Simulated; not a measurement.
# Cu2Sn2, LDA with spin-orbit coupling: a self-consistent calculation at fixed positions

Program: an electronic-structure code (development build), plane waves with its own PAW datasets. The cell is strained, with displaced atoms. It was generated, and needn't be a real material.

## Input

Lengths are in Å, energies in eV and positions fractional. Keys for the starting density, mixing and convergence are left out.

```yaml
crystal:
  lattice:
    - [4.305011, -0.018517, -0.039826]
    - [-2.168542, 3.718919, -0.002552]
    - [-0.048343, -0.031488, 5.192169]
  atoms:
    - { symbol: Cu, position: [0.037825, 0.029038, 0.975181] }
    - { symbol: Cu, position: [0.99673, 0.977935, 0.522282] }
    - { symbol: Sn, position: [0.325891, 0.695862, 0.216327] }
    - { symbol: Sn, position: [0.60991, 0.295044, 0.754583] }
kpoints:
  mp_grid: { grid: [5, 5, 4], shift: [0.0, 0.5, 0.5] }
magnetization:
  noncollinear: true
  spin_orbit: true
scf:
  occupations: { method: fermi_dirac, width: 0.0652 }
hamiltonian:
  pseudopotentials: { kind: paw_fr }
  xc: lda
basis:
  ecutwfc: 420
```

## Result

- Free energy: -24874.6580 eV per cell, -6218.6645 eV per atom (its zero depends on the PAW datasets)
- Energy extrapolated to zero smearing: -24874.6404 eV per cell
- Valence electrons: 66
- k-points at the start of the run: 50
- Spin: spinor wavefunctions, with every site's spin moment under 0.01 μB

Electrons near each atom are the smooth valence density's integral over a sphere (radii in Å: Cu 1.40, Sn 1.40). The spheres may overlap, only waves up to 11 Å⁻¹ are summed, and the values aren't ionic charges.

| Atom | Electrons |
|---|---|
| Cu 1 | 18.68 |
| Cu 2 | 18.51 |
| Sn 3 | 12.19 |
| Sn 4 | 12.27 |

Long-wave Fourier components of the smooth valence density, as its integral over the cell times exp(-iG·r), in electrons:

| h k l | d, Å | Re | Im |
|---|---|---|---|
| 0 0 1 | 5.191 | 2.66 | 5.34 |
| 1 -1 0 | 3.737 | 21.2 | -4.59 |
| 0 1 0 | 3.709 | 25.4 | -0.86 |
| 1 0 0 | 3.709 | 19.5 | -5.83 |
| 1 0 -1 | 3.050 | 10.5 | -6.75 |
| 1 -1 -1 | 3.048 | -15.0 | -4.61 |
| 0 1 -1 | 3.036 | -16.3 | -7.90 |
| 1 -1 1 | 3.019 | 12.4 | 8.46 |
| 0 1 1 | 3.001 | 14.7 | 1.40 |
| 1 0 1 | 2.987 | -13.1 | -3.40 |
| 0 0 2 | 2.596 | 12.2 | -2.11 |
| 1 -2 0 | 2.152 | 34.4 | 0.04 |
| 2 -1 0 | 2.152 | 33.9 | -0.50 |
| 1 0 -2 | 2.149 | 30.7 | -2.54 |

This state isn't known to be the ground state.
